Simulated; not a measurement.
# Si4As8, a composed functional: a self-consistent calculation at fixed positions

Program: an electronic-structure code (development build), plane waves with its own PAW datasets. The cell is a slab in vacuum. It was generated, and needn't be a real material.

## Input

Lengths are in Å, energies in eV and positions fractional. Keys for the starting density, mixing and convergence are left out.

```yaml
crystal:
  lattice:
    - [3.739431, 0.0, 0.0]
    - [1.893656, 3.253814, 0.0]
    - [0.0, 0.0, 34.03711]
  atoms:
    - { symbol: Si, position: [0.98178, 0.998886, 0.080442] }
    - { symbol: Si, position: [0.880835, 0.992649, 0.258628] }
    - { symbol: Si, position: [0.959418, 0.975363, 0.433941] }
    - { symbol: Si, position: [0.893106, 0.996728, 0.596708] }
    - { symbol: As, position: [0.716302, 0.645981, 0.129664] }
    - { symbol: As, position: [0.556387, 0.575444, 0.309106] }
    - { symbol: As, position: [0.629169, 0.59521, 0.475286] }
    - { symbol: As, position: [0.640119, 0.634178, 0.638771] }
    - { symbol: As, position: [0.319152, 0.378315, 0.043375] }
    - { symbol: As, position: [0.311168, 0.298555, 0.215005] }
    - { symbol: As, position: [0.327698, 0.262984, 0.379662] }
    - { symbol: As, position: [0.243096, 0.354039, 0.5531] }
kpoints:
  mp_grid: { grid: [6, 6, 1], shift: [0.0, 0.0, 0.0] }
magnetization:
  spin_polarized: false
scf:
  occupations: { method: gaussian, width: 0.118 }
  lower_state_search: "off"
hamiltonian:
  pseudopotentials: { kind: paw }
  xc: { exchange: { rpbe: 0.24, slater: 0.76 }, correlation: pbe }
basis:
  ecutwfc: 420
```

## Result

- Free energy: -40549.0992 eV per cell, -3379.0916 eV per atom (its zero depends on the PAW datasets)
- Energy extrapolated to zero smearing: -40549.0664 eV per cell
- Valence electrons: 136
- k-points at the start of the run: 20
- Spin: not polarised

Electrons near each atom are the smooth valence density's integral over a sphere (radii in Å: Si 1.40, As 1.40). The spheres may overlap, only waves up to 11 Å⁻¹ are summed, and the values aren't ionic charges.

| Atom | Electrons |
|---|---|
| Si 1 | 3.25 |
| Si 2 | 3.12 |
| Si 3 | 3.07 |
| Si 4 | 3.24 |
| As 5 | 13.65 |
| As 6 | 13.67 |
| As 7 | 13.83 |
| As 8 | 13.83 |
| As 9 | 13.95 |
| As 10 | 13.79 |
| As 11 | 13.60 |
| As 12 | 13.77 |

Long-wave Fourier components of the smooth valence density, as its integral over the cell times exp(-iG·r), in electrons:

| h k l | d, Å | Re | Im |
|---|---|---|---|
| 0 0 1 | 34.037 | -30.5 | -44.8 |
| 0 0 2 | 17.019 | 13.6 | -26.7 |
| 0 0 3 | 11.346 | 4.52 | -0.14 |
| 0 0 4 | 8.509 | -10.8 | -15.7 |
| 0 0 5 | 6.807 | 2.22 | -12.5 |
| 0 0 6 | 5.673 | 2.86 | -1.86 |
| 0 0 7 | 4.862 | -14.1 | -8.74 |
| 0 0 8 | 4.255 | 3.66 | -4.94 |
| 0 0 9 | 3.782 | 8.05 | -5.45 |
| 0 0 10 | 3.404 | -13.1 | -11.9 |
| 0 1 0 | 3.254 | -44.4 | -8.92 |
| 1 1 0 | 3.253 | -24.3 | -5.78 |
| 0 1 1 | 3.239 | -1.03 | 10.4 |
| 0 1 -1 | 3.239 | 20.2 | -12.2 |

This state isn't known to be the ground state.
